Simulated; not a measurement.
# MoHSiAs, a composed functional: a self-consistent calculation at fixed positions

Program: an electronic-structure code (development build), plane waves with its own PAW datasets. The cell is a known structure type with other elements put in, at an estimated volume. It was generated, and needn't be a real material.

## Input

Lengths are in Å, energies in eV and positions fractional. Keys for the starting density, mixing and convergence are left out.

```yaml
crystal:
  lattice:
    - [3.91969672, 0.0, 0.0]
    - [-1.95984886, 3.39455826, 0.0]
    - [0.0, 0.0, 4.80250538]
  atoms:
    - { symbol: Mo, position: [0.0, 0.0, 0.0] }
    - { symbol: H, position: [0.6667, 0.3333, 0.8759] }
    - { symbol: Si, position: [0.3333, 0.6667, 0.4555] }
    - { symbol: As, position: [0.6667, 0.3333, 0.5423] }
kpoints:
  mp_grid: { grid: [5, 5, 4], shift: [0.0, 0.0, 0.5] }
magnetization:
  spin_polarized: false
scf:
  occupations: { method: fermi_dirac, width: 0.0203 }
  lower_state_search: "off"
hamiltonian:
  pseudopotentials: { kind: paw }
  xc: { exchange: { b88: 0.36, rpw86: 0.64 }, correlation: pbe }
basis:
  ecutwfc: 420
```

## Result

- Free energy: -10523.4492 eV per cell, -2630.8623 eV per atom (its zero depends on the PAW datasets)
- Energy extrapolated to zero smearing: -10523.4435 eV per cell
- Valence electrons: 34
- k-points at the start of the run: 30
- Spin: not polarised

Electrons near each atom are the smooth valence density's integral over a sphere (radii in Å: Mo 1.40, H 0.66, Si 1.40, As 1.40). The spheres may overlap, only waves up to 11 Å⁻¹ are summed, and the values aren't ionic charges.

| Atom | Electrons |
|---|---|
| Mo 1 | 12.20 |
| H 2 | 0.69 |
| Si 3 | 3.54 |
| As 4 | 14.50 |

Long-wave Fourier components of the smooth valence density, as its integral over the cell times exp(-iG·r), in electrons:

| h k l | d, Å | Re | Im |
|---|---|---|---|
| 0 0 1 | 4.803 | -3.00 | 3.16 |
| 0 1 0 | 3.395 | 2.19 | -8.69 |
| 1 0 0 | 3.395 | 2.19 | 8.69 |
| 1 -1 0 | 3.395 | 2.19 | -8.68 |
| 0 1 1 | 2.772 | 14.5 | 5.56 |
| 0 1 -1 | 2.772 | 9.06 | 8.25 |
| 1 0 1 | 2.772 | 9.06 | -8.25 |
| 1 0 -1 | 2.772 | 14.5 | -5.56 |
| 1 -1 1 | 2.772 | 14.5 | 5.56 |
| 1 -1 -1 | 2.772 | 9.07 | 8.25 |
| 0 0 2 | 2.401 | 13.5 | -3.60 |
| 0 1 2 | 1.960 | -1.60 | -3.66 |
| 0 1 -2 | 1.960 | 3.83 | -6.84 |
| 1 0 2 | 1.960 | 3.83 | 6.84 |

This state isn't known to be the ground state.
